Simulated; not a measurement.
# TbAl2Si2, PBE +U: a self-consistent calculation at fixed positions

Program: an electronic-structure code (development build), plane waves with its own PAW datasets. The cell is strained, with displaced atoms. It was generated, and needn't be a real material.

## Input

Lengths are in Å, energies in eV and positions fractional. Keys for the starting density, mixing and convergence are left out.

```yaml
crystal:
  lattice:
    - [2.08967, 3.520629, 0.007159]
    - [-2.02994, 3.486144, 0.028124]
    - [-0.03305, 0.032114, 6.443949]
  atoms:
    - { symbol: Tb, position: [0.98772, 0.009099, 0.992306] }
    - { symbol: Al, position: [0.312611, 0.352888, 0.63747] }
    - { symbol: Al, position: [0.665287, 0.630243, 0.346476] }
    - { symbol: Si, position: [0.337085, 0.320514, 0.25451] }
    - { symbol: Si, position: [0.689608, 0.638164, 0.741934] }
kpoints:
  mp_grid: { grid: [5, 5, 3], shift: [0.5, 0.0, 0.0] }
magnetization:
  spin_polarized: true
scf:
  occupations: { method: fermi_dirac }
hamiltonian:
  pseudopotentials: { kind: paw }
  xc: pbe
  hubbard:
    projectors: all-electron-ortho-atomic
    sites: [{ species: Tb, l: f, u_eff: 5.7 }]
basis:
  ecutwfc: 420
```

## Result

- Free energy: -12291.4523 eV per cell, -2458.2905 eV per atom (its zero depends on the PAW datasets)
- Energy extrapolated to zero smearing: -12291.4303 eV per cell
- Valence electrons: 33
- k-points at the start of the run: 38
- Spin: collinear
- Total spin moment of the cell: about 6.1 μB

Electrons near each atom are the smooth valence density's integral over a sphere (radii in Å: Tb 1.40, Al 1.40, Si 1.40). The spheres may overlap, only waves up to 11 Å⁻¹ are summed, and the values aren't ionic charges. The spin moments are the program's own, from other spheres that don't overlap.

| Atom | Electrons | Spin moment, μB |
|---|---|---|
| Tb 1 | 16.85 | 6.04 |
| Al 2 | 2.34 | 0.00 |
| Al 3 | 2.34 | 0.00 |
| Si 4 | 3.69 | -0.01 |
| Si 5 | 3.68 | -0.02 |

Eigenvalues of the Hubbard occupation matrices (spin up; spin down):

- Tb 1 4f: 1.00 1.00 1.00 1.00 1.00 1.00 1.00; 0.00 0.00 0.00 0.01 0.01 0.01 0.99

Long-wave Fourier components of the smooth valence density, as its integral over the cell times exp(-iG·r), in electrons:

| h k l | d, Å | Re | Im |
|---|---|---|---|
| 0 0 1 | 6.443 | 13.8 | 0.67 |
| 1 0 0 | 3.577 | 10.6 | 1.09 |
| 0 1 0 | 3.525 | 9.91 | -1.05 |
| 1 1 0 | 3.503 | 10.5 | 0.10 |
| 0 0 2 | 3.222 | 8.96 | 1.08 |
| 1 0 -1 | 3.133 | 13.7 | 0.09 |
| 1 0 1 | 3.123 | 10.7 | 1.82 |
| 0 1 1 | 3.111 | 10.9 | -0.28 |
| 1 1 1 | 3.091 | 13.3 | 0.80 |
| 0 1 -1 | 3.074 | 13.4 | -0.98 |
| 1 1 -1 | 3.064 | 10.7 | -0.32 |
| 1 0 -2 | 2.398 | 9.75 | -0.21 |
| 0 1 2 | 2.395 | 9.86 | 0.46 |
| 1 0 2 | 2.389 | 9.58 | 1.53 |

This state isn't known to be the ground state. An open f shell has many self-consistent states, and a run often ends in a higher one.
